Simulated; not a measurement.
# O6Ge2Cu2, r2SCAN +U: a self-consistent calculation at fixed positions

Program: an electronic-structure code (development build), plane waves with its own PAW datasets. The cell matches entry 1539510 of the Crystallography Open Database, at 1.013 times its volume per atom.

## Input

Lengths are in Å, energies in eV and positions fractional. Keys for the starting density, mixing and convergence are left out.

```yaml
crystal:
  lattice:
    - [4.830712, 0.0, 0.0]
    - [0.0, 8.506473, 0.0]
    - [0.0, 0.0, 2.953664]
  atoms:
    - { symbol: O, position: [0.87, 0.25, 0.0] }
    - { symbol: O, position: [0.13, 0.75, 0.0] }
    - { symbol: O, position: [0.2813, 0.0838, 0.5] }
    - { symbol: O, position: [0.7187, 0.9162, 0.5] }
    - { symbol: O, position: [0.2813, 0.4162, 0.5] }
    - { symbol: O, position: [0.7187, 0.5838, 0.5] }
    - { symbol: Ge, position: [0.0743, 0.25, 0.5] }
    - { symbol: Ge, position: [0.9257, 0.75, 0.5] }
    - { symbol: Cu, position: [0.5, 0.0, 0.0], spin: 1.0 }
    - { symbol: Cu, position: [0.5, 0.5, 0.0], spin: 1.0 }
kpoints:
  mp_grid: { grid: [4, 2, 6], shift: [0.0, 0.5, 0.0] }
magnetization:
  spin_polarized: true
  magnetic_field: 20.45
scf:
  occupations: { method: gaussian, width: 0.0172 }
hamiltonian:
  pseudopotentials: { kind: paw }
  xc: r2scan
  hubbard:
    projectors: all-electron-ortho-atomic
    sites: [{ species: Cu, l: d, u_eff: 3.55 }]
basis:
  ecutwfc: 500
```

## Result

- Free energy: -25276.7281 eV per cell, -2527.6728 eV per atom (its zero depends on the PAW datasets)
- Energy extrapolated to zero smearing: -25276.7281 eV per cell
- Valence electrons: 102
- k-points at the start of the run: 12
- Spin: collinear
- Total spin moment of the cell: about 2.0 μB

Electrons near each atom are the smooth valence density's integral over a sphere (radii in Å: O 0.95, Ge 1.40, Cu 1.40). The spheres may overlap, only waves up to 11 Å⁻¹ are summed, and the values aren't ionic charges. The spin moments are the program's own, from other spheres that don't overlap.

| Atom | Electrons | Spin moment, μB |
|---|---|---|
| O 1 | 5.81 | 0.01 |
| O 2 | 5.81 | 0.01 |
| O 3 | 5.82 | 0.10 |
| O 4 | 5.82 | 0.10 |
| O 5 | 5.82 | 0.10 |
| O 6 | 5.82 | 0.10 |
| Ge 7 | 14.98 | 0.00 |
| Ge 8 | 14.98 | 0.00 |
| Cu 9 | 18.86 | 0.74 |
| Cu 10 | 18.86 | 0.74 |

Long-wave Fourier components of the smooth valence density, as its integral over the cell times exp(-iG·r), in electrons:

| h k l | d, Å | Re | Im |
|---|---|---|---|
| 1 0 0 | 4.831 | -9.69 | 0.00 |
| 0 2 0 | 4.253 | 10.4 | 0.00 |
| 1 1 0 | 4.201 | -12.6 | 0.00 |
| 1 -1 0 | 4.201 | 12.6 | 0.00 |
| 1 2 0 | 3.192 | -55.0 | 0.00 |
| 1 -2 0 | 3.192 | -55.0 | 0.00 |
| 0 0 1 | 2.954 | 0.95 | 0.00 |
| 1 0 1 | 2.520 | -33.3 | 0.00 |
| 1 0 -1 | 2.520 | -33.3 | 0.00 |
| 1 3 0 | 2.445 | -13.0 | 0.00 |
| 1 -3 0 | 2.445 | 13.0 | 0.00 |
| 0 2 1 | 2.426 | 27.6 | 0.00 |
| 0 2 -1 | 2.426 | 27.6 | 0.00 |
| 1 1 1 | 2.416 | 20.8 | 0.00 |

This state isn't known to be the ground state.
